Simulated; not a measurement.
# Pd4Sb4Se4, r2SCAN: a self-consistent calculation at fixed positions

Program: an electronic-structure code (development build), plane waves with its own PAW datasets. The cell is a slab in vacuum. It was generated, and needn't be a real material.

## Input

Lengths are in Å, energies in eV and positions fractional. Keys for the starting density, mixing and convergence are left out.

```yaml
crystal:
  lattice:
    - [6.051485, 0.0, 0.0]
    - [-0.262161, 6.116533, 0.0]
    - [0.0, 0.0, 21.80000956]
  atoms:
    - { symbol: Pd, position: [0.186757, 0.33503, 0.56132516] }
    - { symbol: Pd, position: [0.701228, 0.244662, 0.42009428] }
    - { symbol: Pd, position: [0.690042, 0.835657, 0.56961816] }
    - { symbol: Pd, position: [0.268129, 0.746448, 0.42415818] }
    - { symbol: Sb, position: [0.104595, 0.128743, 0.38990809] }
    - { symbol: Sb, position: [0.546293, 0.474636, 0.61009191] }
    - { symbol: Sb, position: [0.841131, 0.610819, 0.45553712] }
    - { symbol: Sb, position: [0.36175, 0.901036, 0.52840882] }
    - { symbol: Se, position: [0.039134, 0.708735, 0.6062623] }
    - { symbol: Se, position: [0.593764, 0.860256, 0.39096696] }
    - { symbol: Se, position: [0.794373, 0.175227, 0.5462545] }
    - { symbol: Se, position: [0.325352, 0.442249, 0.4560897] }
kpoints:
  mp_grid: { grid: [3, 3, 1], shift: [0.5, 0.5, 0.0] }
magnetization:
  spin_polarized: false
scf:
  occupations: { method: fermi_dirac }
  lower_state_search: "off"
hamiltonian:
  pseudopotentials: { kind: paw }
  xc: r2scan
efield:
  axis: 3
  dipole_correction: true
basis:
  ecutwfc: 500
```

## Result

- Free energy: -75849.4668 eV per cell, -6320.7889 eV per atom (its zero depends on the PAW datasets)
- Energy extrapolated to zero smearing: -75849.3662 eV per cell
- Valence electrons: 196
- k-points at the start of the run: 5
- Spin: not polarised

Electrons near each atom are the smooth valence density's integral over a sphere (radii in Å: Pd 1.40, Sb 1.40, Se 1.40). The spheres may overlap, only waves up to 11 Å⁻¹ are summed, and the values aren't ionic charges.

| Atom | Electrons |
|---|---|
| Pd 1 | 17.35 |
| Pd 2 | 17.39 |
| Pd 3 | 18.00 |
| Pd 4 | 18.18 |
| Sb 5 | 13.02 |
| Sb 6 | 13.09 |
| Sb 7 | 13.13 |
| Sb 8 | 13.32 |
| Se 9 | 15.03 |
| Se 10 | 15.37 |
| Se 11 | 15.30 |
| Se 12 | 15.70 |

Long-wave Fourier components of the smooth valence density, as its integral over the cell times exp(-iG·r), in electrons:

| h k l | d, Å | Re | Im |
|---|---|---|---|
| 0 0 1 | 21.800 | -171 | -3.94 |
| 0 0 2 | 10.900 | 106 | 5.65 |
| 0 0 3 | 7.267 | -28.3 | -4.04 |
| 0 1 0 | 6.117 | -4.41 | 11.3 |
| 1 0 0 | 6.046 | -10.3 | 1.86 |
| 0 1 1 | 5.889 | 0.50 | -19.8 |
| 0 1 -1 | 5.889 | 8.54 | 2.71 |
| 1 0 1 | 5.826 | 5.78 | 3.50 |
| 1 0 -1 | 5.826 | 12.6 | -5.48 |
| 0 0 4 | 5.450 | -35.8 | -0.36 |
| 0 1 2 | 5.334 | 0.27 | 14.8 |
| 0 1 -2 | 5.334 | -9.61 | -11.6 |
| 1 0 2 | 5.287 | -0.28 | -9.06 |
| 1 0 -2 | 5.287 | -12.5 | 6.40 |

This state isn't known to be the ground state.
